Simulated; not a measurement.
# Y2Os4, r2SCAN: a self-consistent calculation at fixed positions

Program: an electronic-structure code (development build), plane waves with its own PAW datasets. The cell is a known structure type with other elements put in, at an estimated volume. It was generated, and needn't be a real material.

## Input

Lengths are in Å, energies in eV and positions fractional. Keys for the starting density, mixing and convergence are left out.

```yaml
crystal:
  lattice:
    - [0.0, 3.802489, 3.802489]
    - [3.802489, 0.0, 3.802489]
    - [3.802489, 3.802489, 0.0]
  atoms:
    - { symbol: "Y", position: [0.0, 0.0, 0.0] }
    - { symbol: "Y", position: [0.25, 0.25, 0.25] }
    - { symbol: Os, position: [0.625, 0.625, 0.625] }
    - { symbol: Os, position: [0.125, 0.625, 0.625] }
    - { symbol: Os, position: [0.625, 0.625, 0.125] }
    - { symbol: Os, position: [0.625, 0.125, 0.625] }
kpoints:
  mp_grid: { grid: [4, 4, 4], shift: [0.0, 0.0, 0.0] }
magnetization:
  spin_polarized: false
scf:
  occupations: { method: fermi_dirac }
  lower_state_search: "off"
hamiltonian:
  pseudopotentials: { kind: paw }
  xc: r2scan
basis:
  ecutwfc: 500
```

## Result

- Free energy: -53311.7649 eV per cell, -8885.2941 eV per atom (its zero depends on the PAW datasets)
- Energy extrapolated to zero smearing: -53311.6595 eV per cell
- Valence electrons: 86
- k-points at the start of the run: 8
- Spin: not polarised

Electrons near each atom are the smooth valence density's integral over a sphere (radii in Å: Y 1.40, Os 1.40). The spheres may overlap, only waves up to 11 Å⁻¹ are summed, and the values aren't ionic charges.

| Atom | Electrons |
|---|---|
| Y 1 | 8.96 |
| Y 2 | 8.96 |
| Os 3 | 14.95 |
| Os 4 | 14.95 |
| Os 5 | 14.95 |
| Os 6 | 14.95 |

Long-wave Fourier components of the smooth valence density, as the integral over the cell of the density times exp(-iG·r), in electrons:

| h k l | d, Å | Re | Im |
|---|---|---|---|
| 0 0 1 | 4.391 | -9.70 | 9.70 |
| 0 1 0 | 4.391 | -9.70 | 9.70 |
| 1 0 0 | 4.391 | -9.70 | 9.70 |
| 1 1 1 | 4.391 | -9.70 | -9.70 |
| 0 1 -1 | 2.689 | 8.99 | 0.00 |
| 1 0 -1 | 2.689 | 8.99 | 0.00 |
| 1 1 2 | 2.689 | 8.99 | 0.00 |
| 1 2 1 | 2.689 | 8.99 | 0.00 |
| 1 -1 0 | 2.689 | 8.99 | 0.00 |
| 2 1 1 | 2.689 | 8.99 | 0.00 |
| 0 1 2 | 2.293 | 12.7 | 12.7 |
| 0 2 1 | 2.293 | 12.7 | 12.7 |
| 1 0 2 | 2.293 | 12.7 | 12.7 |
| 1 1 -1 | 2.293 | 12.7 | -12.7 |

This state isn't known to be the ground state.
